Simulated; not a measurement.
# O4Se2Sm4, PBE: a self-consistent calculation at fixed positions

Program: an electronic-structure code (development build), plane waves with its own PAW datasets. The cell is strained, with displaced atoms. It was generated, and needn't be a real material.

## Input

Lengths are in Å, energies in eV and positions fractional. Keys for the starting density, mixing and convergence are left out.

```yaml
crystal:
  lattice:
    - [6.076467, 3.468999, 0.133342]
    - [-2.057387, 3.524249, -0.064277]
    - [0.174405, -0.030311, 6.979627]
  atoms:
    - { symbol: O, position: [0.163804, 0.474509, 0.622154] }
    - { symbol: O, position: [0.665777, 0.988679, 0.631401] }
    - { symbol: O, position: [0.360324, 0.011519, 0.400987] }
    - { symbol: O, position: [0.83924, 0.493364, 0.392014] }
    - { symbol: Se, position: [0.000423, 0.005851, 0.986283] }
    - { symbol: Se, position: [0.502773, 0.518232, 0.008425] }
    - { symbol: Sm, position: [0.160452, 0.489652, 0.278633] }
    - { symbol: Sm, position: [0.690403, 0.970362, 0.301254] }
    - { symbol: Sm, position: [0.34227, 0.02402, 0.71898] }
    - { symbol: Sm, position: [0.834752, 0.497789, 0.711702] }
kpoints:
  mp_grid: { grid: [3, 5, 3], shift: [0.5, 0.5, 0.0] }
magnetization:
  spin_polarized: false
scf:
  occupations: { method: fermi_dirac }
  lower_state_search: "off"
hamiltonian:
  pseudopotentials: { kind: paw }
  xc: pbe
basis:
  ecutwfc: 420
```

## Result

- Free energy: -46186.3294 eV per cell, -4618.6329 eV per atom (its zero depends on the PAW datasets)
- Energy extrapolated to zero smearing: -46184.8358 eV per cell
- Valence electrons: 120
- k-points at the start of the run: 23
- Spin: not polarised

Electrons near each atom are the smooth valence density's integral over a sphere (radii in Å: O 0.95, Se 1.40, Sm 1.40). The spheres may overlap, only waves up to 11 Å⁻¹ are summed, and the values aren't ionic charges.

| Atom | Electrons |
|---|---|
| O 1 | 5.60 |
| O 2 | 5.64 |
| O 3 | 5.60 |
| O 4 | 5.67 |
| Se 5 | 15.09 |
| Se 6 | 15.06 |
| Sm 7 | 13.61 |
| Sm 8 | 13.69 |
| Sm 9 | 13.70 |
| Sm 10 | 13.71 |

Long-wave Fourier components of the smooth valence density, as its integral over the cell times exp(-iG·r), in electrons:

| h k l | d, Å | Re | Im |
|---|---|---|---|
| 1 0 0 | 6.993 | 1.17 | 2.20 |
| 0 0 1 | 6.973 | -0.45 | 2.06 |
| 1 0 1 | 5.035 | 1.15 | -2.72 |
| 1 0 -1 | 4.846 | -0.22 | -1.44 |
| 0 1 0 | 4.079 | -0.17 | -0.56 |
| 0 1 -1 | 3.571 | -3.60 | -1.03 |
| 1 -1 0 | 3.537 | -1.78 | 3.52 |
| 1 1 0 | 3.510 | -10.8 | -1.62 |
| 2 0 0 | 3.496 | -4.18 | 2.23 |
| 0 0 2 | 3.487 | -8.82 | 1.50 |
| 0 1 1 | 3.473 | 1.97 | 4.15 |
| 1 -1 1 | 3.216 | 54.6 | -0.76 |
| 2 0 1 | 3.175 | 14.1 | -0.56 |
| 1 0 2 | 3.169 | -3.71 | 1.97 |

This state isn't known to be the ground state.
